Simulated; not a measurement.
# SnOYb3, LC-ωPBE: a self-consistent calculation at fixed positions

Program: an electronic-structure code (development build), plane waves with its own PAW datasets. The cell is strained, with displaced atoms. It was generated, and needn't be a real material.

## Input

Lengths are in Å, energies in eV and positions fractional. Keys for the starting density, mixing and convergence are left out.

```yaml
crystal:
  lattice:
    - [5.161184, -0.005571, -0.092995]
    - [-0.005571, 4.946616, -0.016919]
    - [-0.092995, -0.016919, 4.882695]
  atoms:
    - { symbol: Sn, position: [0.026791, 0.006897, 0.96081], spin: 0.0 }
    - { symbol: O, position: [0.498873, 0.484497, 0.506249], spin: 0.0 }
    - { symbol: Yb, position: [0.993416, 0.512824, 0.545651], spin: 1.0 }
    - { symbol: Yb, position: [0.553147, 0.016062, 0.531567], spin: 1.0 }
    - { symbol: Yb, position: [0.517928, 0.56575, 0.017879], spin: 1.0 }
kpoints:
  mp_grid: { grid: [2, 2, 2], shift: [0, 0, 0] }
magnetization:
  spin_polarized: true
scf:
  occupations: { method: fermi_dirac }
hamiltonian:
  pseudopotentials: { kind: paw }
  xc: lc_wpbe
basis:
  ecutwfc: 420
```

## Result

The hybrid ran on the mesh above. Its free energy and density were then corrected to a 4×4×4 mesh, by adding the change that a PBE run showed between the two meshes.

- Free energy: -47955.1614 eV per cell, -9591.0323 eV per atom (its zero depends on the PAW datasets)
- Valence electrons: 92
- k-points at the start of the run: 8
- Spin: collinear, with every site's spin moment under 0.01 μB

Electrons near each atom are the smooth valence density's integral over a sphere (radii in Å: Sn 1.40, O 0.95, Yb 1.40). The spheres may overlap, only waves up to 11 Å⁻¹ are summed, and the values aren't ionic charges.

| Atom | Electrons |
|---|---|
| Sn 1 | 12.34 |
| O 2 | 5.65 |
| Yb 3 | 22.06 |
| Yb 4 | 22.10 |
| Yb 5 | 22.07 |

Long-wave Fourier components of the smooth valence density, as its integral over the cell times exp(-iG·r), in electrons:

| h k l | d, Å | Re | Im |
|---|---|---|---|
| 1 0 0 | 5.159 | -13.4 | 7.95 |
| 0 1 0 | 4.947 | -12.8 | 6.76 |
| 0 0 1 | 4.880 | -13.7 | 10.5 |
| 1 0 -1 | 3.613 | -3.56 | -11.9 |
| 1 -1 0 | 3.575 | -3.86 | 5.67 |
| 1 1 0 | 3.566 | -4.58 | -2.19 |
| 0 1 -1 | 3.486 | -3.58 | 5.25 |
| 1 0 1 | 3.481 | -5.22 | -0.15 |
| 0 1 1 | 3.462 | -1.89 | 9.97 |
| 1 1 -1 | 2.922 | 49.2 | -10.5 |
| 1 -1 -1 | 2.913 | 48.9 | 9.74 |
| 1 -1 1 | 2.856 | 49.5 | -4.83 |
| 1 1 1 | 2.838 | 44.2 | -24.1 |
| 2 0 0 | 2.579 | 52.1 | -13.6 |

This state isn't known to be the ground state.
